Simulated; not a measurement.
# O8V2Gd2Fe, PBE +U: a self-consistent calculation at fixed positions

Program: an electronic-structure code (development build), plane waves with its own PAW datasets. The cell is a crystal's, with a point defect. It was generated, and needn't be a real material.

## Input

Lengths are in Å, energies in eV and positions fractional. Keys for the starting density, mixing and convergence are left out.

```yaml
crystal:
  lattice:
    - [-3.692722, 3.64083, 3.206301]
    - [3.6732, -3.682683, 3.231667]
    - [3.69369, 3.683652, -3.253841]
  atoms:
    - { symbol: O, position: [0.532615, 0.348292, 0.195203] }
    - { symbol: O, position: [0.089497, 0.412053, 0.310643] }
    - { symbol: O, position: [0.167733, 0.360787, 0.824896] }
    - { symbol: O, position: [0.106114, 0.787759, 0.69203] }
    - { symbol: O, position: [0.215706, 0.913206, 0.314646] }
    - { symbol: O, position: [0.632114, 0.440553, 0.794933] }
    - { symbol: O, position: [0.585203, 0.901943, 0.683369] }
    - { symbol: O, position: [0.658984, 0.833789, 0.179235] }
    - { symbol: V, position: [0.502736, 0.480229, 0.998467], spin: 2.0 }
    - { symbol: V, position: [0.247988, 0.751548, 0.500586], spin: 2.0 }
    - { symbol: Gd, position: [0.999231, 0.991299, 0.002307], spin: 7.0 }
    - { symbol: Gd, position: [0.749432, 0.242136, 0.486293], spin: 7.0 }
    - { symbol: Fe, position: [0.197669, 0.147919, 0.54379], spin: -4.0 }
kpoints:
  mp_grid: { grid: [4, 4, 4], shift: [0.0, 0.0, 0.5] }
magnetization:
  spin_polarized: true
scf:
  occupations: { method: fermi_dirac }
hamiltonian:
  pseudopotentials: { kind: paw }
  xc: pbe
  hubbard:
    sites:
      - { species: Fe, l: d, u_eff: 6.02 }
      - { species: Gd, l: f, u_eff: 2.88 }
      - { species: V, l: d, u_eff: 6.96 }
    projectors: all-electron-ortho-atomic
basis:
  ecutwfc: 420
```

## Result

- Free energy: -33504.1866 eV per cell, -2577.2451 eV per atom (its zero depends on the PAW datasets)
- Energy extrapolated to zero smearing: -33504.1865 eV per cell
- Valence electrons: 126
- k-points at the start of the run: 32
- Spin: collinear
- Total spin moment of the cell: about 12.0 μB

Electrons near each atom are the smooth valence density's integral over a sphere (radii in Å: O 0.95, V 1.40, Gd 1.40, Fe 1.40). The spheres may overlap, only waves up to 11 Å⁻¹ are summed, and the values aren't ionic charges. The spin moments are the program's own, from other spheres that don't overlap.

| Atom | Electrons | Spin moment, μB |
|---|---|---|
| O 1 | 5.83 | -0.03 |
| O 2 | 5.78 | -0.04 |
| O 3 | 5.85 | -0.02 |
| O 4 | 5.80 | -0.02 |
| O 5 | 5.93 | -0.04 |
| O 6 | 5.83 | -0.04 |
| O 7 | 5.79 | -0.04 |
| O 8 | 5.74 | -0.04 |
| V 9 | 15.33 | 0.61 |
| V 10 | 15.31 | 0.63 |
| Gd 11 | 15.61 | 6.85 |
| Gd 12 | 15.62 | 6.86 |
| Fe 13 | 16.09 | -2.98 |

Long-wave Fourier components of the smooth valence density, as its integral over the cell times exp(-iG·r), in electrons:

| h k l | d, Å | Re | Im |
|---|---|---|---|
| 0 0 1 | 5.194 | -13.5 | 2.54 |
| 1 -1 0 | 5.193 | 13.0 | -6.39 |
| 0 1 -1 | 4.867 | -9.90 | 8.51 |
| 1 0 -1 | 4.862 | -8.89 | 12.0 |
| 0 1 0 | 4.833 | 9.25 | -12.3 |
| 1 0 0 | 4.804 | 3.93 | -13.0 |
| 1 -1 -1 | 3.683 | 35.8 | -0.53 |
| 1 -1 1 | 3.662 | 37.9 | 5.71 |
| 1 1 -1 | 3.219 | 4.37 | 12.9 |
| 1 0 -2 | 2.944 | 5.84 | -11.5 |
| 0 1 -2 | 2.939 | 4.92 | 0.77 |
| 1 -2 1 | 2.932 | -15.1 | -7.74 |
| 1 -2 0 | 2.930 | 5.44 | 10.3 |
| 2 -1 -1 | 2.929 | -5.64 | 7.04 |

This state isn't known to be the ground state.
